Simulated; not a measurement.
# CrF3, LDA: a self-consistent calculation at fixed positions

Program: an electronic-structure code (development build), plane waves with its own PAW datasets. The cell is a known structure type with other elements put in, at an estimated volume. It was generated, and needn't be a real material.

## Input

Lengths are in Å, energies in eV and positions fractional. Keys for the starting density, mixing and convergence are left out.

```yaml
crystal:
  lattice:
    - [3.78512898, 0.0, 0.0]
    - [0.0, 3.78512898, 0.0]
    - [0.0, 0.0, 3.78512898]
  atoms:
    - { symbol: Cr, position: [0.0, 0.0, 0.0], spin: 3.0 }
    - { symbol: F, position: [0.5, 0.0, 0.0] }
    - { symbol: F, position: [0.0, 0.5, 0.0] }
    - { symbol: F, position: [0.0, 0.0, 0.5] }
kpoints:
  mp_grid: { grid: [5, 5, 5], shift: [0.5, 0.5, 0.5] }
magnetization:
  spin_polarized: true
scf:
  occupations: { method: fermi_dirac }
hamiltonian:
  pseudopotentials: { kind: paw }
  xc: lda
basis:
  ecutwfc: 420
```

## Result

- Free energy: -5705.8408 eV per cell, -1426.4602 eV per atom (its zero depends on the PAW datasets)
- Energy extrapolated to zero smearing: -5705.8229 eV per cell
- Valence electrons: 35
- k-points at the start of the run: 10
- Spin: collinear
- Total spin moment of the cell: about 3.0 μB

Electrons near each atom are the smooth valence density's integral over a sphere (radii in Å: Cr 1.40, F 0.96). The spheres may overlap, only waves up to 11 Å⁻¹ are summed, and the values aren't ionic charges. The spin moments are the program's own, from other spheres that don't overlap.

| Atom | Electrons | Spin moment, μB |
|---|---|---|
| Cr 1 | 14.41 | 2.32 |
| F 2 | 6.73 | 0.05 |
| F 3 | 6.73 | 0.05 |
| F 4 | 6.73 | 0.05 |

Long-wave Fourier components of the smooth valence density, as the integral over the cell of the density times exp(-iG·r), in electrons:

| h k l | d, Å | Re | Im |
|---|---|---|---|
| 0 0 1 | 3.785 | 16.4 | 0.00 |
| 0 1 0 | 3.785 | 16.4 | 0.00 |
| 1 0 0 | 3.785 | 16.4 | 0.00 |
| 0 1 1 | 2.676 | 3.42 | 0.00 |
| 0 1 -1 | 2.676 | 3.42 | 0.00 |
| 1 0 1 | 2.676 | 3.42 | 0.00 |
| 1 0 -1 | 2.676 | 3.42 | 0.00 |
| 1 1 0 | 2.676 | 3.42 | 0.00 |
| 1 -1 0 | 2.676 | 3.42 | 0.00 |
| 1 1 1 | 2.185 | -5.75 | 0.00 |
| 1 1 -1 | 2.185 | -5.75 | 0.00 |
| 1 -1 1 | 2.185 | -5.75 | 0.00 |
| 1 -1 -1 | 2.185 | -5.75 | 0.00 |
| 0 0 2 | 1.893 | 17.4 | 0.00 |

This state isn't known to be the ground state.
